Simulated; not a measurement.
# AsFe, HSE06: a self-consistent calculation at fixed positions

Program: an electronic-structure code (development build), plane waves with its own PAW datasets. The cell is a known structure type with other elements put in, at an estimated volume. It was generated, and needn't be a real material.

## Input

Lengths are in Å, energies in eV and positions fractional. Keys for the starting density, mixing and convergence are left out.

```yaml
crystal:
  lattice:
    - [0.0, 2.55715, 2.55715]
    - [2.55715, 0.0, 2.55715]
    - [2.55715, 2.55715, 0.0]
  atoms:
    - { symbol: As, position: [0.5, 0.5, 0.5] }
    - { symbol: Fe, position: [0.0, 0.0, 0.0] }
kpoints:
  mp_grid: { grid: [4, 4, 4], shift: [0, 0, 0] }
magnetization:
  spin_polarized: false
scf:
  occupations: { method: fermi_dirac }
hamiltonian:
  pseudopotentials: { kind: paw }
  xc: hse06
basis:
  ecutwfc: 420
```

## Result

The hybrid ran on the mesh above. Its free energy and density were then corrected to a 6×6×6 mesh, by adding the change that a PBE run showed between the two meshes.

- Free energy: -9334.1369 eV per cell, -4667.0685 eV per atom (its zero depends on the PAW datasets)
- Valence electrons: 31
- k-points at the start of the run: 8
- Spin: not polarised

Electrons near each atom are the smooth valence density's integral over a sphere (radii in Å: As 1.40, Fe 1.40). The spheres may overlap, only waves up to 11 Å⁻¹ are summed, and the values aren't ionic charges.

| Atom | Electrons |
|---|---|
| As 1 | 14.09 |
| Fe 2 | 15.54 |

Long-wave Fourier components of the smooth valence density, as its integral over the cell times exp(-iG·r), in electrons:

| h k l | d, Å | Re | Im |
|---|---|---|---|
| 0 1 0 | 2.953 | 1.42 | 0.00 |
| 1 0 0 | 2.953 | 1.42 | 0.00 |
| 1 1 1 | 2.953 | 1.42 | 0.00 |
| 0 0 1 | 2.953 | 1.42 | 0.00 |
| 0 1 1 | 2.557 | 19.2 | 0.00 |
| 1 0 1 | 2.557 | 19.2 | 0.00 |
| 1 1 0 | 2.557 | 19.2 | 0.00 |
| 1 -1 0 | 1.808 | 14.0 | 0.00 |
| 1 2 1 | 1.808 | 14.0 | 0.00 |
| 2 1 1 | 1.808 | 14.0 | 0.00 |
| 0 1 -1 | 1.808 | 14.0 | 0.00 |
| 1 0 -1 | 1.808 | 14.0 | 0.00 |
| 1 1 2 | 1.808 | 14.0 | 0.00 |
| 0 2 1 | 1.542 | 0.93 | 0.00 |

This state isn't known to be the ground state.
